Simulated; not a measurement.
# Sm2Rh6B3Pb, PBE: a self-consistent calculation at fixed positions

Program: an electronic-structure code (development build), plane waves with its own PAW datasets. The cell is a crystal's, with a point defect. It was generated, and needn't be a real material.

## Input

Lengths are in Å, energies in eV and positions fractional. Keys for the starting density, mixing and convergence are left out.

```yaml
crystal:
  lattice:
    - [5.80222, -0.00853, 0.014065]
    - [-2.900438, 4.986479, 3.3398]
    - [0.016117, 0.025069, 6.655772]
  atoms:
    - { symbol: Sm, position: [0.989501, 0.993159, 0.999667] }
    - { symbol: Sm, position: [0.991663, 0.987209, 0.501267] }
    - { symbol: Rh, position: [0.502749, 0.002823, 0.24741] }
    - { symbol: Rh, position: [0.500935, 0.988588, 0.762106] }
    - { symbol: Rh, position: [0.51182, 0.503334, 0.986154] }
    - { symbol: Rh, position: [0.4959, 0.48783, 0.503024] }
    - { symbol: Rh, position: [0.999656, 0.506489, 0.979776] }
    - { symbol: Rh, position: [0.010649, 0.512569, 0.498044] }
    - { symbol: B, position: [0.36073, 0.680675, 0.162639] }
    - { symbol: B, position: [0.329597, 0.666112, 0.67329] }
    - { symbol: Pb, position: [0.668676, 0.342286, 0.331474] }
    - { symbol: B, position: [0.664321, 0.337473, 0.830308] }
kpoints:
  mp_grid: { grid: [4, 4, 3], shift: [0.0, 0.0, 0.5] }
magnetization:
  spin_polarized: false
scf:
  occupations: { method: fermi_dirac }
  lower_state_search: "off"
hamiltonian:
  pseudopotentials: { kind: paw }
  xc: pbe
basis:
  ecutwfc: 420
```

## Result

- Free energy: -67272.8052 eV per cell, -5606.0671 eV per atom (its zero depends on the PAW datasets)
- Energy extrapolated to zero smearing: -67271.9301 eV per cell
- Valence electrons: 157
- k-points at the start of the run: 26
- Spin: not polarised

Electrons near each atom are the smooth valence density's integral over a sphere (radii in Å: Sm 1.40, Rh 1.40, B 1.15, Pb 1.40). The spheres may overlap, only waves up to 11 Å⁻¹ are summed, and the values aren't ionic charges.

| Atom | Electrons |
|---|---|
| Sm 1 | 13.65 |
| Sm 2 | 13.65 |
| Rh 3 | 16.44 |
| Rh 4 | 16.44 |
| Rh 5 | 16.48 |
| Rh 6 | 16.53 |
| Rh 7 | 16.42 |
| Rh 8 | 16.40 |
| B 9 | 2.58 |
| B 10 | 2.63 |
| Pb 11 | 13.16 |
| B 12 | 2.65 |

Long-wave Fourier components of the smooth valence density, as its integral over the cell times exp(-iG·r), in electrons:

| h k l | d, Å | Re | Im |
|---|---|---|---|
| 0 1 1 | 5.550 | -3.92 | 5.26 |
| 0 0 1 | 5.511 | -3.08 | -4.40 |
| 1 -1 0 | 5.017 | -12.0 | -8.94 |
| 1 0 0 | 5.004 | -12.8 | 9.30 |
| 0 1 0 | 4.970 | -13.0 | -3.80 |
| 1 0 1 | 4.384 | 6.89 | 2.93 |
| 1 -1 -1 | 4.363 | 7.79 | 0.77 |
| 0 1 2 | 3.328 | -37.3 | -2.70 |
| 1 1 1 | 3.292 | -3.95 | -9.41 |
| 1 -2 -1 | 3.291 | -2.80 | 4.76 |
| 1 -1 1 | 3.283 | -5.37 | 5.78 |
| 1 0 -1 | 3.267 | -4.93 | -3.98 |
| 0 2 1 | 2.975 | 5.40 | -0.07 |
| 0 1 -1 | 2.957 | 8.17 | 2.40 |

This state isn't known to be the ground state.
